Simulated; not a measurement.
# Cu2La2Se2O2, PBE: a self-consistent calculation at fixed positions

Program: an electronic-structure code (development build), plane waves with its own PAW datasets. The cell matches entry 1532344 of the Crystallography Open Database, at 1.046 times its volume per atom.

## Input

Lengths are in Å, energies in eV and positions fractional. Keys for the starting density, mixing and convergence are left out.

```yaml
crystal:
  lattice:
    - [4.12850121, 0.0, 0.0]
    - [0.0, 4.12850121, 0.0]
    - [0.0, 0.0, 8.93027237]
  atoms:
    - { symbol: Cu, position: [0.25, 0.75, 0.5], spin: 1.0 }
    - { symbol: Cu, position: [0.75, 0.25, 0.5], spin: 1.0 }
    - { symbol: La, position: [0.25, 0.25, 0.1398] }
    - { symbol: La, position: [0.75, 0.75, 0.8602] }
    - { symbol: Se, position: [0.25, 0.25, 0.6698] }
    - { symbol: Se, position: [0.75, 0.75, 0.3302] }
    - { symbol: O, position: [0.25, 0.75, 0.0] }
    - { symbol: O, position: [0.75, 0.25, 0.0] }
kpoints:
  mp_grid: { grid: [4, 4, 2], shift: [0.0, 0.0, 0.5] }
magnetization:
  spin_polarized: true
scf:
  occupations: { method: fermi_dirac, width: 0.0188 }
hamiltonian:
  pseudopotentials: { kind: paw }
  xc: pbe
total_charge: -2
basis:
  ecutwfc: 420
```

## Result

- Free energy: -37808.2005 eV per cell, -4726.0251 eV per atom (its zero depends on the PAW datasets)
- Energy extrapolated to zero smearing: -37808.1946 eV per cell
- Valence electrons: 106
- k-points at the start of the run: 6
- Spin: collinear
- Total spin moment of the cell: about 0.8 μB

Electrons near each atom are the smooth valence density's integral over a sphere (radii in Å: Cu 1.40, La 1.40, Se 1.40, O 0.95). The spheres may overlap, only waves up to 11 Å⁻¹ are summed, and the values aren't ionic charges. The spin moments are the program's own, from other spheres that don't overlap.

| Atom | Electrons | Spin moment, μB |
|---|---|---|
| Cu 1 | 18.65 | 0.04 |
| Cu 2 | 18.65 | 0.04 |
| La 3 | 8.36 | 0.07 |
| La 4 | 8.36 | 0.07 |
| Se 5 | 15.34 | 0.02 |
| Se 6 | 15.34 | 0.02 |
| O 7 | 5.72 | 0.01 |
| O 8 | 5.72 | 0.01 |

Long-wave Fourier components of the smooth valence density, as its integral over the cell times exp(-iG·r), in electrons:

| h k l | d, Å | Re | Im |
|---|---|---|---|
| 0 0 1 | 8.930 | -27.5 | 0.00 |
| 0 0 2 | 4.465 | 27.4 | 0.00 |
| 0 1 1 | 3.747 | 13.1 | 0.00 |
| 0 1 -1 | 3.747 | -13.1 | 0.00 |
| 1 0 1 | 3.747 | 13.1 | 0.00 |
| 1 0 -1 | 3.747 | -13.1 | 0.00 |
| 0 1 2 | 3.031 | -26.6 | 0.00 |
| 0 1 -2 | 3.031 | 26.6 | 0.00 |
| 1 0 2 | 3.031 | -26.6 | 0.00 |
| 1 0 -2 | 3.031 | 26.6 | 0.00 |
| 0 0 3 | 2.977 | -5.33 | 0.00 |
| 1 1 0 | 2.919 | 8.64 | 0.00 |
| 1 -1 0 | 2.919 | -8.64 | 0.00 |
| 1 1 1 | 2.775 | -14.0 | 0.00 |

This state isn't known to be the ground state.
